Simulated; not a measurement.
# Cu6O6NBa2H, r2SCAN: a self-consistent calculation at fixed positions

Program: an electronic-structure code (development build), plane waves with its own PAW datasets. The cell is a stack of two films. It was generated, and needn't be a real material.

## Input

Lengths are in Å, energies in eV and positions fractional. Keys for the starting density, mixing and convergence are left out.

```yaml
crystal:
  lattice:
    - [3.780553, -0.040882, 0.00886]
    - [0.092345, -9.306684, -0.114739]
    - [0.01522, 0.087261, 7.024653]
  atoms:
    - { symbol: Cu, position: [0.700464, 0.400071, 0.049987] }
    - { symbol: Cu, position: [0.1933, 0.983905, 0.414903] }
    - { symbol: Cu, position: [0.18826, 0.597795, 0.189487] }
    - { symbol: Cu, position: [0.183091, 0.310323, 0.34745] }
    - { symbol: Cu, position: [0.683177, 0.795131, 0.28285] }
    - { symbol: Cu, position: [0.692918, 0.075653, 0.120956] }
    - { symbol: O, position: [0.191317, 0.411438, 0.081336] }
    - { symbol: O, position: [0.691599, 0.974449, 0.371636] }
    - { symbol: O, position: [0.678266, 0.596896, 0.211056] }
    - { symbol: O, position: [0.691453, 0.317354, 0.35768] }
    - { symbol: O, position: [0.203794, 0.801369, 0.245721] }
    - { symbol: O, position: [0.200608, 0.073241, 0.105018] }
    - { symbol: "N", position: [0.240195, 0.01179, 0.75074] }
    - { symbol: Ba, position: [0.7408, 0.246562, 0.721636] }
    - { symbol: Ba, position: [0.732587, 0.789013, 0.754573] }
    - { symbol: H, position: [0.246691, 0.515453, 0.737727] }
kpoints:
  mp_grid: { grid: [5, 2, 3], shift: [0.0, 0.5, 0.5] }
magnetization:
  spin_polarized: false
scf:
  occupations: { method: cold, width: 0.031 }
  lower_state_search: "off"
hamiltonian:
  pseudopotentials: { kind: paw }
  xc: r2scan
basis:
  ecutwfc: 500
```

## Result

- Free energy: -55519.0758 eV per cell, -3469.9422 eV per atom (its zero depends on the PAW datasets)
- Energy extrapolated to zero smearing: -55519.0750 eV per cell
- Valence electrons: 176
- k-points at the start of the run: 15
- Spin: not polarised

Electrons near each atom are the smooth valence density's integral over a sphere (radii in Å: Cu 1.40, O 0.95, N 1.02, Ba 1.40, H 0.66). The spheres may overlap, only waves up to 11 Å⁻¹ are summed, and the values aren't ionic charges.

| Atom | Electrons |
|---|---|
| Cu 1 | 18.93 |
| Cu 2 | 18.89 |
| Cu 3 | 19.41 |
| Cu 4 | 18.83 |
| Cu 5 | 19.79 |
| Cu 6 | 18.86 |
| O 7 | 5.71 |
| O 8 | 5.77 |
| O 9 | 5.71 |
| O 10 | 5.64 |
| O 11 | 5.72 |
| O 12 | 5.57 |
| N 13 | 4.46 |
| Ba 14 | 7.40 |
| Ba 15 | 7.34 |
| H 16 | 0.56 |

Long-wave Fourier components of the smooth valence density, as its integral over the cell times exp(-iG·r), in electrons:

| h k l | d, Å | Re | Im |
|---|---|---|---|
| 0 1 0 | 9.303 | 9.91 | -8.08 |
| 0 0 1 | 7.023 | 9.57 | -80.6 |
| 0 1 -1 | 5.673 | -30.1 | -10.8 |
| 0 1 1 | 5.539 | -15.9 | -3.20 |
| 0 2 0 | 4.652 | 9.57 | 16.6 |
| 0 2 -1 | 3.923 | 11.9 | -11.2 |
| 0 2 1 | 3.834 | 15.2 | -18.7 |
| 1 0 0 | 3.780 | -0.47 | 4.77 |
| 1 1 0 | 3.528 | -3.98 | -0.43 |
| 0 0 2 | 3.511 | -29.6 | -4.01 |
| 1 -1 0 | 3.477 | -2.62 | 5.72 |
| 1 0 1 | 3.335 | -14.5 | 22.3 |
| 1 0 -1 | 3.322 | -2.56 | 24.0 |
| 0 1 -2 | 3.312 | 2.79 | -45.2 |

This state isn't known to be the ground state.
